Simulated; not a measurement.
# MnSb2O5, RPBE with spin-orbit coupling: a self-consistent calculation at fixed positions

Program: an electronic-structure code (development build), plane waves with its own PAW datasets. The cell is a crystal's, with a point defect. It was generated, and needn't be a real material.

## Input

Lengths are in Å, energies in eV and positions fractional. Keys for the starting density, mixing and convergence are left out.

```yaml
crystal:
  lattice:
    - [5.134552, 0.006373, -0.001512]
    - [-2.561752, 4.454267, -0.006436]
    - [-0.001354, -0.007438, 4.610434]
  atoms:
    - { symbol: Mn, position: [0.991172, 0.014168, 0.968967] }
    - { symbol: Sb, position: [0.292659, 0.627625, 0.482113] }
    - { symbol: Sb, position: [0.659332, 0.365252, 0.493201] }
    - { symbol: O, position: [0.370241, 0.012696, 0.273305] }
    - { symbol: O, position: [0.028929, 0.357897, 0.22148] }
    - { symbol: O, position: [0.689297, 0.698871, 0.243247] }
    - { symbol: O, position: [0.597652, 0.967831, 0.764946] }
    - { symbol: O, position: [0.325354, 0.330978, 0.73564] }
kpoints:
  mp_grid: { grid: [4, 4, 4], shift: [0.0, 0.0, 0.0] }
magnetization:
  noncollinear: true
  spin_orbit: true
scf:
  occupations: { method: methfessel_paxton, width: 0.0131 }
hamiltonian:
  pseudopotentials: { kind: paw_fr }
  xc: rpbe
basis:
  ecutwfc: 420
```

## Result

- Free energy: -19733.1026 eV per cell, -2466.6378 eV per atom (its zero depends on the PAW datasets)
- Energy extrapolated to zero smearing: -19733.1026 eV per cell
- Valence electrons: 75
- k-points at the start of the run: 36
- Spin: spinor wavefunctions, with every site's spin moment under 0.01 μB

Electrons near each atom are the smooth valence density's integral over a sphere (radii in Å: Mn 1.40, Sb 1.40, O 0.95). The spheres may overlap, only waves up to 11 Å⁻¹ are summed, and the values aren't ionic charges.

| Atom | Electrons |
|---|---|
| Mn 1 | 14.35 |
| Sb 2 | 13.82 |
| Sb 3 | 13.57 |
| O 4 | 5.73 |
| O 5 | 5.79 |
| O 6 | 5.69 |
| O 7 | 5.59 |
| O 8 | 5.78 |

Long-wave Fourier components of the smooth valence density, as its integral over the cell times exp(-iG·r), in electrons:

| h k l | d, Å | Re | Im |
|---|---|---|---|
| 0 0 1 | 4.610 | -10.1 | -4.56 |
| 0 1 0 | 4.457 | -0.01 | -4.52 |
| 1 0 0 | 4.454 | -3.81 | -2.19 |
| 1 -1 0 | 4.445 | 4.44 | 5.56 |
| 0 1 -1 | 3.210 | 18.1 | -5.60 |
| 1 0 -1 | 3.207 | 17.9 | 5.75 |
| 1 -1 1 | 3.202 | 14.4 | 8.64 |
| 1 0 1 | 3.200 | 19.5 | -0.25 |
| 0 1 1 | 3.199 | 26.5 | 4.37 |
| 1 -1 -1 | 3.198 | 19.7 | -0.34 |
| 1 1 0 | 2.575 | 8.66 | -0.89 |
| 1 -2 0 | 2.569 | 14.5 | -0.25 |
| 2 -1 0 | 2.567 | 19.2 | 9.88 |
| 0 0 2 | 2.305 | 4.42 | 4.80 |

A later search on this cell and these settings reached a state 332 meV per atom lower, so the state above isn't the ground state.
